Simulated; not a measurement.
# I2Se8Cu2, PBE: a self-consistent calculation at fixed positions

Program: an electronic-structure code (development build), plane waves with its own PAW datasets. The cell is a known structure type with other elements put in, then strained and with its atoms displaced. It was generated, and needn't be a real material.

## Input

Lengths are in Å, energies in eV and positions fractional. Keys for the starting density, mixing and convergence are left out.

```yaml
crystal:
  lattice:
    - [4.481392, 0.003246, 0.027587]
    - [0.005598, 7.587502, -0.020946]
    - [-0.436585, -0.023095, 8.284062]
  atoms:
    - { symbol: I, position: [0.46944, 0.994608, 0.016047] }
    - { symbol: I, position: [0.488202, 0.506874, 0.001663] }
    - { symbol: Se, position: [0.076942, 0.244682, 0.630043] }
    - { symbol: Se, position: [0.930124, 0.747931, 0.360799] }
    - { symbol: Se, position: [0.413849, 0.002091, 0.692497] }
    - { symbol: Se, position: [0.584585, 0.5154, 0.322277] }
    - { symbol: Se, position: [0.589148, 0.993447, 0.304378] }
    - { symbol: Se, position: [0.410273, 0.492691, 0.698599] }
    - { symbol: Cu, position: [0.002276, 0.249805, 0.327004] }
    - { symbol: Cu, position: [0.027955, 0.749997, 0.660148] }
    - { symbol: Se, position: [0.141423, 0.244251, 0.061866] }
    - { symbol: Se, position: [0.854736, 0.752421, 0.923959] }
kpoints:
  mp_grid: { grid: [4, 3, 2], shift: [0.0, 0.5, 0.0] }
magnetization:
  spin_polarized: false
scf:
  occupations: { method: fermi_dirac }
  lower_state_search: "off"
hamiltonian:
  pseudopotentials: { kind: paw }
  xc: pbe
basis:
  ecutwfc: 420
```

## Result

- Free energy: -72024.2341 eV per cell, -6002.0195 eV per atom (its zero depends on the PAW datasets)
- Energy extrapolated to zero smearing: -72024.2146 eV per cell
- Valence electrons: 200
- k-points at the start of the run: 14
- Spin: not polarised

Electrons near each atom are the smooth valence density's integral over a sphere (radii in Å: I 1.40, Se 1.40, Cu 1.40). The spheres may overlap, only waves up to 11 Å⁻¹ are summed, and the values aren't ionic charges.

| Atom | Electrons |
|---|---|
| I 1 | 15.27 |
| I 2 | 15.19 |
| Se 3 | 14.95 |
| Se 4 | 14.99 |
| Se 5 | 14.99 |
| Se 6 | 15.01 |
| Se 7 | 15.09 |
| Se 8 | 15.02 |
| Cu 9 | 18.43 |
| Cu 10 | 18.46 |
| Se 11 | 15.22 |
| Se 12 | 15.12 |

Long-wave Fourier components of the smooth valence density, as its integral over the cell times exp(-iG·r), in electrons:

| h k l | d, Å | Re | Im |
|---|---|---|---|
| 0 0 1 | 8.287 | -1.49 | -1.14 |
| 0 1 0 | 7.587 | 1.17 | 2.37 |
| 0 1 -1 | 5.611 | 19.6 | 1.15 |
| 0 1 1 | 5.581 | -17.0 | -2.25 |
| 1 0 0 | 4.477 | 2.35 | -7.01 |
| 0 0 2 | 4.143 | -15.7 | -0.77 |
| 1 0 -1 | 4.018 | -51.8 | -1.82 |
| 1 0 1 | 3.864 | 1.29 | -1.74 |
| 1 1 0 | 3.858 | -28.0 | -3.30 |
| 1 -1 0 | 3.854 | 29.6 | 0.64 |
| 0 2 0 | 3.794 | -8.44 | -2.50 |
| 0 1 -2 | 3.645 | 15.4 | 4.90 |
| 0 1 2 | 3.628 | -17.8 | -5.78 |
| 1 1 -1 | 3.556 | 8.01 | -5.69 |

This state isn't known to be the ground state.
